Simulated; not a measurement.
# RuNaO2, a composed functional: a self-consistent calculation at fixed positions

Program: an electronic-structure code (development build), plane waves with its own PAW datasets. The cell is a slab in vacuum. It was generated, and needn't be a real material.

## Input

Lengths are in Å, energies in eV and positions fractional. Keys for the starting density, mixing and convergence are left out.

```yaml
crystal:
  lattice:
    - [3.086879, 0.0, 0.0]
    - [-1.477638, -2.587795, 0.0]
    - [0.0, 0.0, 19.521233]
  atoms:
    - { symbol: Ru, position: [0.231047, 0.698386, 0.182436], spin: 2.0 }
    - { symbol: Na, position: [0.937656, 0.049977, 0.041723] }
    - { symbol: O, position: [0.907856, 0.045242, 0.242291] }
    - { symbol: O, position: [0.580137, 0.373147, 0.123991] }
kpoints:
  mp_grid: { grid: [7, 7, 1], shift: [0.0, 0.0, 0.0] }
magnetization:
  spin_polarized: true
scf:
  occupations: { method: fermi_dirac }
hamiltonian:
  pseudopotentials: { kind: paw }
  xc: { exchange: { rpbe: 0.75, rpw86: 0.25 }, correlation: lda }
basis:
  ecutwfc: 420
```

## Result

- Free energy: -8600.3772 eV per cell, -2150.0943 eV per atom (its zero depends on the PAW datasets)
- Energy extrapolated to zero smearing: -8600.3347 eV per cell
- Valence electrons: 37
- k-points at the start of the run: 25
- Spin: collinear
- Total spin moment of the cell: about 1.3 μB

Electrons near each atom are the smooth valence density's integral over a sphere (radii in Å: Ru 1.40, Na 1.40, O 0.95). The spheres may overlap, only waves up to 11 Å⁻¹ are summed, and the values aren't ionic charges. The spin moments are the program's own, from other spheres that don't overlap.

| Atom | Electrons | Spin moment, μB |
|---|---|---|
| Ru 1 | 15.25 | 0.90 |
| Na 2 | 8.39 | 0.00 |
| O 3 | 5.58 | 0.10 |
| O 4 | 5.74 | 0.09 |

Long-wave Fourier components of the smooth valence density, as the integral over the cell of the density times exp(-iG·r), in electrons:

| h k l | d, Å | Re | Im |
|---|---|---|---|
| 0 0 1 | 19.521 | 19.5 | -26.8 |
| 0 0 2 | 9.761 | -8.31 | -22.0 |
| 0 0 3 | 6.507 | -12.4 | -0.20 |
| 0 0 4 | 4.880 | 1.99 | 6.82 |
| 0 0 5 | 3.904 | 9.01 | -2.38 |
| 0 0 6 | 3.253 | 3.76 | -9.11 |
| 0 0 7 | 2.789 | -1.74 | -7.88 |
| 1 0 0 | 2.681 | 6.66 | -1.86 |
| 1 0 1 | 2.656 | 0.17 | -2.92 |
| 1 0 -1 | 2.656 | 7.09 | 3.68 |
| 1 -1 0 | 2.621 | 0.28 | 4.89 |
| 1 -1 1 | 2.598 | 5.03 | 4.79 |
| 1 -1 -1 | 2.598 | -0.74 | -0.87 |
| 0 1 0 | 2.588 | 4.28 | 1.90 |

This state isn't known to be the ground state.
